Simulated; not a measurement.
# Se2HoCs, r2SCAN: a self-consistent calculation at fixed positions

Program: an electronic-structure code (development build), plane waves with its own PAW datasets. The cell is a known structure type with other elements put in, then strained and with its atoms displaced. It was generated, and needn't be a real material.

## Input

Lengths are in Å, energies in eV and positions fractional. Keys for the starting density, mixing and convergence are left out.

```yaml
crystal:
  lattice:
    - [2.069389, 3.608198, -0.045884]
    - [-2.049145, 3.59651, -0.069913]
    - [-2.010645, 1.069047, 8.153167]
  atoms:
    - { symbol: Se, position: [0.265754, 0.556392, 0.696561] }
    - { symbol: Se, position: [0.758474, 0.480404, 0.313519] }
    - { symbol: Ho, position: [0.479619, 0.00795, 0.496121] }
    - { symbol: Cs, position: [0.023809, 0.004384, 0.000502] }
kpoints:
  mp_grid: { grid: [5, 5, 3], shift: [0.0, 0.0, 0.0] }
magnetization:
  spin_polarized: false
scf:
  occupations: { method: cold, width: 0.0199 }
hamiltonian:
  pseudopotentials: { kind: paw }
  xc: r2scan
basis:
  ecutwfc: 500
```

## Result

- Free energy: -27977.1278 eV per cell, -6994.2819 eV per atom (its zero depends on the PAW datasets)
- Energy extrapolated to zero smearing: -27977.1277 eV per cell
- Valence electrons: 62
- k-points at the start of the run: 38
- Spin: not polarised

Electrons near each atom are the smooth valence density's integral over a sphere (radii in Å: Se 1.40, Ho 1.40, Cs 1.40). The spheres may overlap, only waves up to 11 Å⁻¹ are summed, and the values aren't ionic charges.

| Atom | Electrons |
|---|---|
| Se 1 | 15.13 |
| Se 2 | 15.18 |
| Ho 3 | 18.84 |
| Cs 4 | 6.71 |

Long-wave Fourier components of the smooth valence density, as its integral over the cell times exp(-iG·r), in electrons:

| h k l | d, Å | Re | Im |
|---|---|---|---|
| 0 0 1 | 8.181 | -22.8 | -0.13 |
| 0 0 2 | 4.090 | 1.50 | 1.96 |
| 1 1 0 | 3.579 | -4.73 | -3.11 |
| 1 0 0 | 3.544 | -11.4 | -2.46 |
| 0 1 1 | 3.516 | -7.80 | -0.20 |
| 0 1 0 | 3.448 | -4.53 | 1.85 |
| 1 0 -1 | 3.446 | -3.64 | 1.96 |
| 1 1 1 | 3.426 | -4.74 | 6.06 |
| 1 1 -1 | 3.149 | 35.2 | -2.73 |
| 1 0 1 | 3.087 | 37.7 | -0.67 |
| 0 1 2 | 3.049 | 35.9 | -3.61 |
| 0 1 -1 | 2.921 | 1.80 | -0.12 |
| 1 0 -2 | 2.902 | 4.30 | -1.65 |
| 1 1 2 | 2.861 | -0.97 | -4.61 |

This state isn't known to be the ground state.
